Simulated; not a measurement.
# La8Sb4Hg20, PBE: a self-consistent calculation at fixed positions

Program: an electronic-structure code (development build), plane waves with its own PAW datasets. The cell is a slab in vacuum. It was generated, and needn't be a real material.

## Input

Lengths are in Å, energies in eV and positions fractional. Keys for the starting density, mixing and convergence are left out.

```yaml
crystal:
  lattice:
    - [5.094887, 0.0, 0.0]
    - [-0.037771, -10.224626, 0.0]
    - [0.0, 0.0, 27.14296]
  atoms:
    - { symbol: La, position: [0.848566, 0.730418, 0.059033] }
    - { symbol: La, position: [0.388893, 0.753082, 0.397624] }
    - { symbol: La, position: [0.352538, 0.255692, 0.110128] }
    - { symbol: La, position: [0.859835, 0.26756, 0.445447] }
    - { symbol: La, position: [0.406029, 0.012943, 0.256338] }
    - { symbol: La, position: [0.929318, 0.010412, 0.596884] }
    - { symbol: La, position: [0.355378, 0.511924, 0.249139] }
    - { symbol: La, position: [0.916664, 0.50015, 0.592388] }
    - { symbol: Sb, position: [0.851708, 0.759448, 0.290055] }
    - { symbol: Sb, position: [0.415807, 0.761995, 0.633689] }
    - { symbol: Sb, position: [0.87798, 0.269787, 0.21534] }
    - { symbol: Sb, position: [0.436692, 0.274317, 0.562688] }
    - { symbol: Hg, position: [0.419974, 0.912208, 0.128308] }
    - { symbol: Hg, position: [0.893044, 0.890608, 0.470996] }
    - { symbol: Hg, position: [0.871486, 0.390189, 0.034393] }
    - { symbol: Hg, position: [0.378553, 0.398558, 0.383511] }
    - { symbol: Hg, position: [0.868266, 0.120565, 0.041001] }
    - { symbol: Hg, position: [0.415359, 0.119989, 0.384724] }
    - { symbol: Hg, position: [0.357001, 0.605415, 0.124939] }
    - { symbol: Hg, position: [0.882518, 0.608258, 0.477826] }
    - { symbol: Hg, position: [0.409385, 0.988226, 0.02199] }
    - { symbol: Hg, position: [0.877909, 0.996887, 0.359136] }
    - { symbol: Hg, position: [0.876567, 0.467165, 0.15144] }
    - { symbol: Hg, position: [0.372766, 0.493258, 0.486886] }
    - { symbol: Hg, position: [0.882157, 0.014859, 0.142816] }
    - { symbol: Hg, position: [0.41209, 0.029794, 0.497495] }
    - { symbol: Hg, position: [0.391034, 0.518703, 0.017026] }
    - { symbol: Hg, position: [0.91987, 0.537365, 0.358254] }
    - { symbol: Hg, position: [0.913548, 0.754763, 0.186245] }
    - { symbol: Hg, position: [0.445934, 0.756929, 0.52874] }
    - { symbol: Hg, position: [0.897292, 0.26457, 0.331613] }
    - { symbol: Hg, position: [0.430997, 0.246513, 0.665856] }
kpoints:
  mp_grid: { grid: [4, 2, 1], shift: [0.0, 0.0, 0.0] }
magnetization:
  spin_polarized: false
scf:
  occupations: { method: cold, width: 0.091 }
  lower_state_search: "off"
hamiltonian:
  pseudopotentials: { kind: paw }
  xc: pbe
basis:
  ecutwfc: 420
```

## Result

- Free energy: -352214.8479 eV per cell, -11006.7140 eV per atom (its zero depends on the PAW datasets)
- Energy extrapolated to zero smearing: -352214.8486 eV per cell
- Valence electrons: 548
- k-points at the start of the run: 6
- Spin: not polarised

Electrons near each atom are the smooth valence density's integral over a sphere (radii in Å: La 1.40, Sb 1.40, Hg 1.40). The spheres may overlap, only waves up to 11 Å⁻¹ are summed, and the values aren't ionic charges.

| Atom | Electrons |
|---|---|
| La 1 | 8.09 |
| La 2 | 8.07 |
| La 3 | 8.08 |
| La 4 | 8.13 |
| La 5 | 8.04 |
| La 6 | 8.03 |
| La 7 | 8.05 |
| La 8 | 8.05 |
| Sb 9 | 13.06 |
| Sb 10 | 12.99 |
| Sb 11 | 13.08 |
| Sb 12 | 13.07 |
| Hg 13 | 18.64 |
| Hg 14 | 18.57 |
| Hg 15 | 18.59 |
| Hg 16 | 18.63 |
| Hg 17 | 18.62 |
| Hg 18 | 18.63 |
| Hg 19 | 18.60 |
| Hg 20 | 18.64 |
| Hg 21 | 18.55 |
| Hg 22 | 18.60 |
| Hg 23 | 18.65 |
| Hg 24 | 18.63 |
| Hg 25 | 18.65 |
| Hg 26 | 18.56 |
| Hg 27 | 18.55 |
| Hg 28 | 18.61 |
| Hg 29 | 18.56 |
| Hg 30 | 18.57 |
| Hg 31 | 18.60 |
| Hg 32 | 18.52 |

Long-wave Fourier components of the smooth valence density, as its integral over the cell times exp(-iG·r), in electrons:

| h k l | d, Å | Re | Im |
|---|---|---|---|
| 0 0 1 | 27.143 | -78.3 | -197 |
| 0 0 2 | 13.572 | 108 | -74.7 |
| 0 1 0 | 10.225 | -4.99 | -5.87 |
| 0 1 1 | 9.568 | 7.25 | -2.30 |
| 0 1 -1 | 9.568 | -4.06 | -8.63 |
| 0 0 3 | 9.048 | -0.15 | -85.5 |
| 0 1 2 | 8.166 | 19.8 | 4.24 |
| 0 1 -2 | 8.166 | -24.8 | 15.5 |
| 0 0 4 | 6.786 | -28.4 | -21.0 |
| 0 1 3 | 6.776 | -17.1 | -73.0 |
| 0 1 -3 | 6.776 | 16.7 | -67.7 |
| 0 1 4 | 5.654 | -21.8 | 15.9 |
| 0 1 -4 | 5.654 | 6.42 | 26.1 |
| 0 0 5 | 5.429 | 8.22 | 11.4 |

This state isn't known to be the ground state.
